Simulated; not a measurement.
# Ba2Zn2S2O2, RPBE: a self-consistent calculation at fixed positions

Program: an electronic-structure code (development build), plane waves with its own PAW datasets. The cell is strained, with displaced atoms. It was generated, and needn't be a real material.

## Input

Lengths are in Å, energies in eV and positions fractional. Keys for the starting density, mixing and convergence are left out.

```yaml
crystal:
  lattice:
    - [4.030166, 0.001422, 0.039003]
    - [2.012777, -6.503981, 0.030648]
    - [-0.060225, 0.010609, -6.285604]
  atoms:
    - { symbol: Ba, position: [0.371235, 0.228789, 0.771317] }
    - { symbol: Ba, position: [0.618405, 0.751003, 0.266689] }
    - { symbol: Zn, position: [0.087725, 0.794384, 0.731157] }
    - { symbol: Zn, position: [0.862604, 0.248601, 0.229012] }
    - { symbol: S, position: [0.750793, 0.604015, 0.795148] }
    - { symbol: S, position: [0.337369, 0.358524, 0.251733] }
    - { symbol: O, position: [0.978279, 0.97829, 0.024145] }
    - { symbol: O, position: [0.972257, 0.003998, 0.509929] }
kpoints:
  mp_grid: { grid: [5, 3, 3], shift: [0.5, 0.0, 0.5] }
magnetization:
  spin_polarized: false
scf:
  occupations: { method: fermi_dirac }
  lower_state_search: "off"
hamiltonian:
  pseudopotentials: { kind: paw }
  xc: rpbe
basis:
  ecutwfc: 420
```

## Result

- Free energy: -21524.1485 eV per cell, -2690.5186 eV per atom (its zero depends on the PAW datasets)
- Energy extrapolated to zero smearing: -21524.1485 eV per cell
- Valence electrons: 68
- k-points at the start of the run: 23
- Spin: not polarised

Electrons near each atom are the smooth valence density's integral over a sphere (radii in Å: Ba 1.40, Zn 1.40, S 1.32, O 0.95). The spheres may overlap, only waves up to 11 Å⁻¹ are summed, and the values aren't ionic charges.

| Atom | Electrons |
|---|---|
| Ba 1 | 7.37 |
| Ba 2 | 7.35 |
| Zn 3 | 11.52 |
| Zn 4 | 11.59 |
| S 5 | 5.45 |
| S 6 | 5.64 |
| O 7 | 5.55 |
| O 8 | 5.57 |

Long-wave Fourier components of the smooth valence density, as the integral over the cell of the density times exp(-iG·r), in electrons:

| h k l | d, Å | Re | Im |
|---|---|---|---|
| 0 1 0 | 6.505 | 8.41 | -0.53 |
| 0 0 1 | 6.285 | 1.70 | -0.67 |
| 0 1 -1 | 4.527 | 12.1 | -4.48 |
| 0 1 1 | 4.512 | -14.6 | 0.11 |
| 1 0 0 | 3.850 | 15.3 | 4.15 |
| 1 1 0 | 3.848 | 13.2 | 2.37 |
| 1 1 -1 | 3.311 | 10.6 | 1.00 |
| 1 0 -1 | 3.309 | -11.3 | -1.81 |
| 1 0 1 | 3.258 | 10.9 | 4.67 |
| 1 1 1 | 3.254 | -11.9 | -2.89 |
| 0 2 0 | 3.252 | -14.2 | 4.57 |
| 0 0 2 | 3.142 | -20.0 | -2.92 |
| 1 -1 0 | 2.953 | 8.98 | -3.58 |
| 1 2 0 | 2.951 | 8.70 | 3.83 |

This state isn't known to be the ground state.
